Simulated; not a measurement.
# Ca4Si4Ge4, r2SCAN: a self-consistent calculation at fixed positions

Program: an electronic-structure code (development build), plane waves with its own PAW datasets. The cell is a known structure type with other elements put in, then strained and with its atoms displaced. It was generated, and needn't be a real material.

## Input

Lengths are in Å, energies in eV and positions fractional. Keys for the starting density, mixing and convergence are left out.

```yaml
crystal:
  lattice:
    - [4.124127, 0.021031, 0.054702]
    - [-2.043851, 3.643001, -0.09062]
    - [0.22418, -0.299402, 17.223217]
  atoms:
    - { symbol: Ca, position: [0.997725, 0.017814, 0.249285] }
    - { symbol: Ca, position: [0.020651, 0.022441, 0.748588] }
    - { symbol: Si, position: [0.309006, 0.634865, 0.147147] }
    - { symbol: Si, position: [0.67251, 0.322296, 0.654839] }
    - { symbol: Si, position: [0.357523, 0.683872, 0.353206] }
    - { symbol: Si, position: [0.667933, 0.316861, 0.849926] }
    - { symbol: Ge, position: [0.337766, 0.662422, 0.615766] }
    - { symbol: Ge, position: [0.658988, 0.33057, 0.117925] }
    - { symbol: Ge, position: [0.307851, 0.665377, 0.888035] }
    - { symbol: Ge, position: [0.661992, 0.344528, 0.382596] }
    - { symbol: Ca, position: [0.02538, 0.021437, 0.003402] }
    - { symbol: Ca, position: [0.994104, 0.01046, 0.502728] }
kpoints:
  mp_grid: { grid: [5, 5, 1], shift: [0.0, 0.5, 0.5] }
magnetization:
  spin_polarized: false
scf:
  occupations: { method: cold, width: 0.0816 }
  lower_state_search: "off"
hamiltonian:
  pseudopotentials: { kind: paw }
  xc: r2scan
basis:
  ecutwfc: 500
```

## Result

- Free energy: -27057.8474 eV per cell, -2254.8206 eV per atom (its zero depends on the PAW datasets)
- Energy extrapolated to zero smearing: -27057.8467 eV per cell
- Valence electrons: 112
- k-points at the start of the run: 13
- Spin: not polarised

Electrons near each atom are the smooth valence density's integral over a sphere (radii in Å: Ca 1.40, Si 1.40, Ge 1.40). The spheres may overlap, only waves up to 11 Å⁻¹ are summed, and the values aren't ionic charges.

| Atom | Electrons |
|---|---|
| Ca 1 | 8.53 |
| Ca 2 | 8.55 |
| Si 3 | 3.39 |
| Si 4 | 3.36 |
| Si 5 | 3.36 |
| Si 6 | 3.32 |
| Ge 7 | 13.08 |
| Ge 8 | 13.14 |
| Ge 9 | 13.07 |
| Ge 10 | 13.12 |
| Ca 11 | 8.43 |
| Ca 12 | 8.43 |

Long-wave Fourier components of the smooth valence density, as its integral over the cell times exp(-iG·r), in electrons:

| h k l | d, Å | Re | Im |
|---|---|---|---|
| 0 0 1 | 17.211 | 0.23 | -0.39 |
| 0 0 2 | 8.605 | 1.88 | -0.98 |
| 0 0 3 | 5.737 | 0.82 | 0.33 |
| 0 0 4 | 4.303 | -22.6 | 0.69 |
| 0 1 0 | 3.652 | 0.00 | -3.11 |
| 1 0 0 | 3.607 | 1.39 | -2.50 |
| 0 1 -1 | 3.598 | 19.7 | -1.35 |
| 1 -1 0 | 3.574 | 0.98 | 0.41 |
| 0 1 1 | 3.547 | -19.0 | -0.25 |
| 1 0 1 | 3.534 | 22.1 | -0.87 |
| 1 -1 1 | 3.527 | -21.3 | -2.87 |
| 1 0 -1 | 3.526 | -19.5 | -3.71 |
| 1 -1 -1 | 3.472 | 17.2 | 0.19 |
| 0 0 5 | 3.442 | -0.77 | 2.07 |

This state isn't known to be the ground state.
